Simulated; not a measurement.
# Yb2Cs2Se6Zn2, PBE: a self-consistent calculation at fixed positions

Program: an electronic-structure code (development build), plane waves with its own PAW datasets. The cell matches entry 4317676 of the Crystallography Open Database, at 0.990 times its volume per atom.

## Input

Lengths are in Å, energies in eV and positions fractional. Keys for the starting density, mixing and convergence are left out.

```yaml
crystal:
  lattice:
    - [4.0722, 0.0, 0.0]
    - [2.0361, -7.86789, 0.0]
    - [0.0, 0.0, -10.772147]
  atoms:
    - { symbol: Yb, position: [0.0, 0.0, 0.0] }
    - { symbol: Yb, position: [0.0, 0.0, 0.5] }
    - { symbol: Cs, position: [0.74146, 0.51708, 0.75] }
    - { symbol: Cs, position: [0.25854, 0.48292, 0.25] }
    - { symbol: Se, position: [0.38274, 0.23452, 0.94461] }
    - { symbol: Se, position: [0.61726, 0.76548, 0.44461] }
    - { symbol: Se, position: [0.61726, 0.76548, 0.05539] }
    - { symbol: Se, position: [0.38274, 0.23452, 0.55539] }
    - { symbol: Se, position: [0.05479, 0.89042, 0.75] }
    - { symbol: Se, position: [0.94521, 0.10958, 0.25] }
    - { symbol: Zn, position: [0.46031, 0.07938, 0.75] }
    - { symbol: Zn, position: [0.53969, 0.92062, 0.25] }
kpoints:
  mp_grid: { grid: [5, 3, 2], shift: [0.5, 0.5, 0.5] }
magnetization:
  spin_polarized: false
scf:
  occupations: { method: fermi_dirac }
  lower_state_search: "off"
hamiltonian:
  pseudopotentials: { kind: paw }
  xc: pbe
basis:
  ecutwfc: 420
```

## Result

- Free energy: -78399.1966 eV per cell, -6533.2664 eV per atom (its zero depends on the PAW datasets)
- Energy extrapolated to zero smearing: -78398.9758 eV per cell
- Valence electrons: 186
- k-points at the start of the run: 8
- Spin: not polarised

Electrons near each atom are the smooth valence density's integral over a sphere (radii in Å: Yb 1.40, Cs 1.40, Se 1.40, Zn 1.40). The spheres may overlap, only waves up to 11 Å⁻¹ are summed, and the values aren't ionic charges.

| Atom | Electrons |
|---|---|
| Yb 1 | 22.03 |
| Yb 2 | 22.03 |
| Cs 3 | 6.67 |
| Cs 4 | 6.67 |
| Se 5 | 15.10 |
| Se 6 | 15.10 |
| Se 7 | 15.10 |
| Se 8 | 15.10 |
| Se 9 | 15.13 |
| Se 10 | 15.13 |
| Zn 11 | 11.40 |
| Zn 12 | 11.40 |

Long-wave Fourier components of the smooth valence density, as its integral over the cell times exp(-iG·r), in electrons:

| h k l | d, Å | Re | Im |
|---|---|---|---|
| 0 1 0 | 7.868 | 78.7 | 0.00 |
| 0 1 1 | 6.354 | 10.3 | 0.00 |
| 0 1 -1 | 6.354 | -10.3 | 0.00 |
| 0 0 2 | 5.386 | 23.5 | 0.00 |
| 0 1 2 | 4.444 | 15.6 | 0.00 |
| 0 1 -2 | 4.444 | 15.6 | 0.00 |
| 1 0 0 | 3.942 | 4.80 | 0.00 |
| 1 1 0 | 3.942 | 4.80 | 0.00 |
| 0 2 0 | 3.934 | 11.8 | 0.00 |
| 1 0 1 | 3.702 | 15.7 | 0.00 |
| 1 0 -1 | 3.702 | -15.7 | 0.00 |
| 1 1 1 | 3.702 | -15.7 | 0.00 |
| 1 1 -1 | 3.702 | 15.7 | 0.00 |
| 0 2 1 | 3.695 | -3.54 | 0.00 |

This state isn't known to be the ground state.
